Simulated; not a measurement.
# FeBr2, PBE +U: a self-consistent calculation at fixed positions

Program: an electronic-structure code (development build), plane waves with its own PAW datasets. The cell is strained, with displaced atoms. It was generated, and needn't be a real material.

## Input

Lengths are in Å, energies in eV and positions fractional. Keys for the starting density, mixing and convergence are left out.

```yaml
crystal:
  lattice:
    - [3.821754, 0.009859, 0.030039]
    - [-1.902339, 3.311197, -0.012916]
    - [0.049534, 0.004004, 6.393298]
  atoms:
    - { symbol: Fe, position: [0.984133, 0.941192, 0.001048], spin: 5.2 }
    - { symbol: Br, position: [0.649521, 0.421941, 0.173399] }
    - { symbol: Br, position: [0.280138, 0.688235, 0.810843] }
kpoints:
  mp_grid: { grid: [5, 5, 3], shift: [0.0, 0.0, 0.0] }
magnetization:
  spin_polarized: true
  magnetic_field: -13.71
scf:
  occupations: { method: tetrahedron }
hamiltonian:
  pseudopotentials: { kind: paw }
  xc: pbe
  hubbard:
    projectors: all-electron-ortho-atomic
    sites: [{ species: Fe, l: d, u_eff: 4.4 }]
basis:
  ecutwfc: 420
```

## Result

- Free energy: -10044.9215 eV per cell, -3348.3072 eV per atom (its zero depends on the PAW datasets)
- Valence electrons: 30
- k-points at the start of the run: 38
- Spin: collinear
- Total spin moment of the cell: about -4.0 μB

Electrons near each atom are the smooth valence density's integral over a sphere (radii in Å: Fe 1.40, Br 1.40). The spheres may overlap, only waves up to 11 Å⁻¹ are summed, and the values aren't ionic charges. The spin moments are the program's own, from other spheres that don't overlap.

| Atom | Electrons | Spin moment, μB |
|---|---|---|
| Fe 1 | 15.84 | -3.17 |
| Br 2 | 6.48 | -0.09 |
| Br 3 | 6.33 | -0.10 |

Eigenvalues of the Hubbard occupation matrices (spin up; spin down):

- Fe 1 3d: 0.06 0.08 0.12 0.26 0.98; 0.99 0.99 0.99 0.99 1.00

Long-wave Fourier components of the smooth valence density, as the integral over the cell of the density times exp(-iG·r), in electrons:

| h k l | d, Å | Re | Im |
|---|---|---|---|
| 0 0 1 | 6.393 | 19.3 | 0.15 |
| 1 0 0 | 3.318 | 9.20 | 0.60 |
| 0 1 0 | 3.316 | 6.83 | 5.92 |
| 1 -1 0 | 3.304 | 9.12 | -4.73 |
| 0 0 2 | 3.196 | 7.62 | -0.56 |
| 1 0 1 | 2.962 | 14.8 | 2.04 |
| 1 -1 1 | 2.950 | 6.28 | -6.39 |
| 0 1 1 | 2.945 | 5.41 | 5.64 |
| 0 1 -1 | 2.942 | 12.4 | 3.32 |
| 1 0 -1 | 2.928 | 5.63 | 0.23 |
| 1 -1 -1 | 2.920 | 13.9 | -1.18 |
| 1 0 2 | 2.319 | 12.2 | 1.71 |
| 1 -1 2 | 2.312 | 8.12 | -3.58 |
| 0 1 2 | 2.303 | 8.51 | 3.51 |

This state isn't known to be the ground state.
